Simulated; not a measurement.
# Li4Te8Co4, r2SCAN: a self-consistent calculation at fixed positions

Program: an electronic-structure code (development build), plane waves with its own PAW datasets. The cell is a known structure type with other elements put in, then strained and with its atoms displaced. It was generated, and needn't be a real material.

## Input

Lengths are in Å, energies in eV and positions fractional. Keys for the starting density, mixing and convergence are left out.

```yaml
crystal:
  lattice:
    - [7.738422, -0.33451, -0.3892]
    - [-0.257062, 6.086556, 0.123036]
    - [-3.666814, 0.280793, 6.681371]
  atoms:
    - { symbol: Li, position: [0.492657, 0.481065, 0.201942] }
    - { symbol: Li, position: [0.498442, 0.961525, 0.278214] }
    - { symbol: Li, position: [0.515457, 0.541996, 0.827056] }
    - { symbol: Li, position: [0.485358, 0.995823, 0.716601] }
    - { symbol: Te, position: [0.211312, 0.725784, 0.09121] }
    - { symbol: Te, position: [0.84252, 0.226893, 0.448848] }
    - { symbol: Te, position: [0.83799, 0.272943, 0.911553] }
    - { symbol: Te, position: [0.149031, 0.752707, 0.596136] }
    - { symbol: Te, position: [0.777149, 0.7291, 0.650685] }
    - { symbol: Te, position: [0.291235, 0.246685, 0.866431] }
    - { symbol: Te, position: [0.254407, 0.260433, 0.337722] }
    - { symbol: Te, position: [0.743596, 0.757426, 0.160397] }
    - { symbol: Co, position: [0.386956, 0.652453, 0.428546] }
    - { symbol: Co, position: [0.59021, 0.127122, 0.039641] }
    - { symbol: Co, position: [0.591755, 0.394126, 0.537606] }
    - { symbol: Co, position: [0.409349, 0.866822, 0.951255] }
kpoints:
  mp_grid: { grid: [3, 3, 3], shift: [0.5, 0.5, 0.5] }
magnetization:
  spin_polarized: false
scf:
  occupations: { method: fermi_dirac }
  lower_state_search: "off"
hamiltonian:
  pseudopotentials: { kind: paw }
  xc: r2scan
basis:
  ecutwfc: 500
```

## Result

- Free energy: -77302.8426 eV per cell, -4831.4277 eV per atom (its zero depends on the PAW datasets)
- Energy extrapolated to zero smearing: -77302.6537 eV per cell
- Valence electrons: 208
- k-points at the start of the run: 14
- Spin: not polarised

Electrons near each atom are the smooth valence density's integral over a sphere (radii in Å: Li 1.40, Te 1.40, Co 1.39). The spheres may overlap, only waves up to 11 Å⁻¹ are summed, and the values aren't ionic charges.

| Atom | Electrons |
|---|---|
| Li 1 | 3.35 |
| Li 2 | 3.40 |
| Li 3 | 3.08 |
| Li 4 | 3.13 |
| Te 5 | 14.42 |
| Te 6 | 14.07 |
| Te 7 | 14.13 |
| Te 8 | 14.13 |
| Te 9 | 14.18 |
| Te 10 | 14.45 |
| Te 11 | 14.22 |
| Te 12 | 14.30 |
| Co 13 | 17.25 |
| Co 14 | 17.77 |
| Co 15 | 17.35 |
| Co 16 | 17.91 |

Long-wave Fourier components of the smooth valence density, as its integral over the cell times exp(-iG·r), in electrons:

| h k l | d, Å | Re | Im |
|---|---|---|---|
| 1 0 -1 | 6.687 | -5.20 | -10.3 |
| 1 0 0 | 6.589 | -37.9 | -2.83 |
| 0 0 1 | 6.486 | 1.94 | -1.22 |
| 0 1 0 | 6.067 | -3.49 | 4.59 |
| 1 -1 -1 | 4.714 | -49.0 | 6.49 |
| 1 -1 0 | 4.591 | -19.7 | 0.80 |
| 0 1 1 | 4.510 | 35.3 | -2.30 |
| 0 1 -1 | 4.356 | 29.9 | -3.14 |
| 1 1 0 | 4.345 | 16.5 | -0.36 |
| 1 1 -1 | 4.301 | -38.0 | -0.45 |
| 2 0 -1 | 3.863 | 2.63 | -2.32 |
| 1 0 -2 | 3.800 | -46.2 | 12.4 |
| 1 0 1 | 3.746 | -15.1 | 1.66 |
| 2 -1 -1 | 3.393 | 16.0 | 4.93 |

This state isn't known to be the ground state.
